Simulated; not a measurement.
# Ni2H2I2Ge6ZrCo6, PBE: a self-consistent calculation at fixed positions

Program: an electronic-structure code (development build), plane waves with its own PAW datasets. The cell is a stack of two films. It was generated, and needn't be a real material.

## Input

Lengths are in Å, energies in eV and positions fractional. Keys for the starting density, mixing and convergence are left out.

```yaml
crystal:
  lattice:
    - [5.187874, 0.04241, 0.133262]
    - [1.398456, 8.198866, -0.019234]
    - [0.187063, -0.047217, 7.150066]
  atoms:
    - { symbol: Ni, position: [0.13839, 0.625856, 0.214258] }
    - { symbol: Ni, position: [0.743561, 0.342466, 0.127603] }
    - { symbol: H, position: [0.984091, 0.40126, 0.327527] }
    - { symbol: H, position: [0.474214, 0.422871, 0.344274] }
    - { symbol: I, position: [0.320647, 0.189766, 0.050898] }
    - { symbol: I, position: [0.534381, 0.771434, 0.284682] }
    - { symbol: Ge, position: [0.98672, 0.231047, 0.556291] }
    - { symbol: Ge, position: [0.490249, 0.248947, 0.687793] }
    - { symbol: Ge, position: [0.94648, 0.566435, 0.884417] }
    - { symbol: Ge, position: [0.989127, 0.883182, 0.884793] }
    - { symbol: Zr, position: [0.977807, 0.22998, 0.858282] }
    - { symbol: Co, position: [0.222199, 0.486407, 0.595711] }
    - { symbol: Co, position: [0.714001, 0.487618, 0.614444] }
    - { symbol: Co, position: [0.457176, 0.486719, 0.87782] }
    - { symbol: Co, position: [0.471004, 0.978094, 0.863719] }
    - { symbol: Co, position: [0.731897, 0.996026, 0.627538] }
    - { symbol: Co, position: [0.181186, 0.007621, 0.615263] }
    - { symbol: Ge, position: [0.971953, 0.742805, 0.509855] }
    - { symbol: Ge, position: [0.478954, 0.762549, 0.708379] }
kpoints:
  mp_grid: { grid: [4, 3, 3], shift: [0.5, 0.0, 0.5] }
magnetization:
  spin_polarized: false
scf:
  occupations: { method: fermi_dirac }
  lower_state_search: "off"
hamiltonian:
  pseudopotentials: { kind: paw }
  xc: pbe
basis:
  ecutwfc: 420
```

## Result

- Free energy: -87434.8066 eV per cell, -4601.8319 eV per atom (its zero depends on the PAW datasets)
- Energy extrapolated to zero smearing: -87434.4976 eV per cell
- Valence electrons: 270
- k-points at the start of the run: 18
- Spin: not polarised

Electrons near each atom are the smooth valence density's integral over a sphere (radii in Å: Ni 1.38, H 0.66, I 1.40, Ge 1.40, Zr 1.40, Co 1.39). The spheres may overlap, only waves up to 11 Å⁻¹ are summed, and the values aren't ionic charges.

| Atom | Electrons |
|---|---|
| Ni 1 | 17.32 |
| Ni 2 | 17.49 |
| H 3 | 0.53 |
| H 4 | 0.52 |
| I 5 | 15.56 |
| I 6 | 15.05 |
| Ge 7 | 13.92 |
| Ge 8 | 13.41 |
| Ge 9 | 13.03 |
| Ge 10 | 12.95 |
| Zr 11 | 11.05 |
| Co 12 | 16.84 |
| Co 13 | 16.95 |
| Co 14 | 16.79 |
| Co 15 | 17.60 |
| Co 16 | 17.21 |
| Co 17 | 17.33 |
| Ge 18 | 13.05 |
| Ge 19 | 13.33 |

Long-wave Fourier components of the smooth valence density, as its integral over the cell times exp(-iG·r), in electrons:

| h k l | d, Å | Re | Im |
|---|---|---|---|
| 0 1 0 | 8.187 | -14.1 | -0.81 |
| 0 0 1 | 7.142 | -7.92 | 69.8 |
| 0 1 -1 | 5.419 | -17.4 | -34.3 |
| 0 1 1 | 5.346 | 8.36 | 5.26 |
| 1 0 0 | 5.101 | -2.99 | -4.55 |
| 1 1 0 | 4.720 | -0.46 | -1.70 |
| 1 0 1 | 4.260 | -17.8 | -14.4 |
| 0 2 0 | 4.093 | 14.9 | 3.96 |
| 1 0 -1 | 4.050 | -14.0 | 4.90 |
| 1 -1 0 | 4.023 | -11.5 | -7.20 |
| 1 1 1 | 4.015 | -2.86 | -0.37 |
| 1 1 -1 | 3.865 | -5.61 | 1.55 |
| 1 -1 1 | 3.580 | -7.03 | 1.17 |
| 0 2 -1 | 3.573 | 6.59 | -45.6 |

This state isn't known to be the ground state.
